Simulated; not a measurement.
# H2Al2Sr, r2SCAN: a self-consistent calculation at fixed positions

Program: an electronic-structure code (development build), plane waves with its own PAW datasets. The cell matches entry 1521079 of the Crystallography Open Database, at 0.998 times its volume per atom.

## Input

Lengths are in Å, energies in eV and positions fractional. Keys for the starting density, mixing and convergence are left out.

```yaml
crystal:
  lattice:
    - [4.52163666, 0.0, 0.0]
    - [-2.26081833, 3.91584746, 0.0]
    - [0.0, 0.0, 4.71757791]
  atoms:
    - { symbol: H, position: [0.3333, 0.6667, 0.0976] }
    - { symbol: H, position: [0.6667, 0.3333, 0.9024] }
    - { symbol: Al, position: [0.3333, 0.6667, 0.4589] }
    - { symbol: Al, position: [0.6667, 0.3333, 0.5411] }
    - { symbol: Sr, position: [0.0, 0.0, 0.0] }
kpoints:
  mp_grid: { grid: [5, 5, 4], shift: [0.0, 0.0, 0.0] }
magnetization:
  spin_polarized: false
scf:
  occupations: { method: fermi_dirac, width: 0.0586 }
  lower_state_search: "off"
hamiltonian:
  pseudopotentials: { kind: paw }
  xc: r2scan
basis:
  ecutwfc: 500
```

## Result

- Free energy: -4669.6698 eV per cell, -933.9340 eV per atom (its zero depends on the PAW datasets)
- Energy extrapolated to zero smearing: -4669.6673 eV per cell
- Valence electrons: 18
- k-points at the start of the run: 33
- Spin: not polarised

Electrons near each atom are the smooth valence density's integral over a sphere (radii in Å: H 0.66, Al 1.40, Sr 1.40). The spheres may overlap, only waves up to 11 Å⁻¹ are summed, and the values aren't ionic charges.

| Atom | Electrons |
|---|---|
| H 1 | 0.68 |
| H 2 | 0.68 |
| Al 3 | 2.21 |
| Al 4 | 2.21 |
| Sr 5 | 8.00 |

Long-wave Fourier components of the smooth valence density, as its integral over the cell times exp(-iG·r), in electrons:

| h k l | d, Å | Re | Im |
|---|---|---|---|
| 0 0 1 | 4.718 | 5.15 | 0.00 |
| 1 -1 0 | 3.916 | 3.98 | 0.00 |
| 1 0 0 | 3.916 | 3.98 | 0.00 |
| 0 1 0 | 3.916 | 3.98 | 0.00 |
| 1 -1 1 | 3.013 | 5.52 | 0.00 |
| 1 -1 -1 | 3.013 | 3.51 | 0.00 |
| 1 0 1 | 3.013 | 3.51 | 0.00 |
| 1 0 -1 | 3.013 | 5.52 | 0.00 |
| 0 1 1 | 3.013 | 5.52 | 0.00 |
| 0 1 -1 | 3.013 | 3.51 | 0.00 |
| 0 0 2 | 2.359 | 3.94 | 0.00 |
| 2 -1 0 | 2.261 | 4.00 | 0.00 |
| 1 -2 0 | 2.261 | 4.00 | 0.00 |
| 1 1 0 | 2.261 | 4.00 | 0.00 |

This state isn't known to be the ground state.
